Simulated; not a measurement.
# S6Mg2I2Bi4, r2SCAN: a self-consistent calculation at fixed positions

Program: an electronic-structure code (development build), plane waves with its own PAW datasets. The cell is a known structure type with other elements put in, at an estimated volume. It was generated, and needn't be a real material.

## Input

Lengths are in Å, energies in eV and positions fractional. Keys for the starting density, mixing and convergence are left out.

```yaml
crystal:
  lattice:
    - [8.022616, 0.0, 0.0]
    - [0.0, 4.131673, 0.0]
    - [-2.551047, 0.0, 10.893556]
  atoms:
    - { symbol: S, position: [0.04252, 0.25, 0.14656] }
    - { symbol: S, position: [0.95748, 0.75, 0.85344] }
    - { symbol: Mg, position: [0.05921, 0.25, 0.40581] }
    - { symbol: Mg, position: [0.94079, 0.75, 0.59419] }
    - { symbol: S, position: [0.6827, 0.25, 0.58521] }
    - { symbol: S, position: [0.3173, 0.75, 0.41479] }
    - { symbol: S, position: [0.1993, 0.25, 0.66085] }
    - { symbol: S, position: [0.8007, 0.75, 0.33915] }
    - { symbol: I, position: [0.59583, 0.25, 0.8966] }
    - { symbol: I, position: [0.40417, 0.75, 0.1034] }
    - { symbol: Bi, position: [0.53801, 0.25, 0.34548] }
    - { symbol: Bi, position: [0.46199, 0.75, 0.65452] }
    - { symbol: Bi, position: [0.18535, 0.25, 0.9271] }
    - { symbol: Bi, position: [0.81465, 0.75, 0.0729] }
kpoints:
  mp_grid: { grid: [3, 4, 2], shift: [0.5, 0.5, 0.5] }
magnetization:
  spin_polarized: false
scf:
  occupations: { method: gaussian, width: 0.0365 }
  lower_state_search: "off"
hamiltonian:
  pseudopotentials: { kind: paw }
  xc: r2scan
basis:
  ecutwfc: 500
```

## Result

- Free energy: -73994.2933 eV per cell, -5285.3067 eV per atom (its zero depends on the PAW datasets)
- Energy extrapolated to zero smearing: -73994.2908 eV per cell
- Valence electrons: 150
- k-points at the start of the run: 6
- Spin: not polarised

Electrons near each atom are the smooth valence density's integral over a sphere (radii in Å: S 1.32, Mg 1.40, I 1.40, Bi 1.40). The spheres may overlap, only waves up to 11 Å⁻¹ are summed, and the values aren't ionic charges.

| Atom | Electrons |
|---|---|
| S 1 | 5.24 |
| S 2 | 5.24 |
| Mg 3 | 8.63 |
| Mg 4 | 8.63 |
| S 5 | 5.26 |
| S 6 | 5.26 |
| S 7 | 5.23 |
| S 8 | 5.23 |
| I 9 | 15.16 |
| I 10 | 15.16 |
| Bi 11 | 12.61 |
| Bi 12 | 12.61 |
| Bi 13 | 12.63 |
| Bi 14 | 12.63 |

Long-wave Fourier components of the smooth valence density, as its integral over the cell times exp(-iG·r), in electrons:

| h k l | d, Å | Re | Im |
|---|---|---|---|
| 0 0 1 | 10.894 | 10.4 | 0.00 |
| 1 0 0 | 7.811 | -14.5 | 0.00 |
| 1 0 -1 | 7.169 | -5.38 | 0.00 |
| 1 0 1 | 5.757 | -0.69 | 0.00 |
| 0 0 2 | 5.447 | 17.8 | 0.00 |
| 1 0 -2 | 5.039 | 8.67 | 0.00 |
| 1 0 2 | 4.055 | 6.79 | 0.00 |
| 2 0 -1 | 3.976 | -23.8 | 0.00 |
| 2 0 0 | 3.906 | 19.6 | 0.00 |
| 0 1 1 | 3.863 | 2.84 | 0.00 |
| 0 1 -1 | 3.863 | -2.84 | 0.00 |
| 1 1 0 | 3.652 | -7.08 | 0.00 |
| 1 -1 0 | 3.652 | 7.08 | 0.00 |
| 0 0 3 | 3.631 | 16.9 | 0.00 |

This state isn't known to be the ground state.
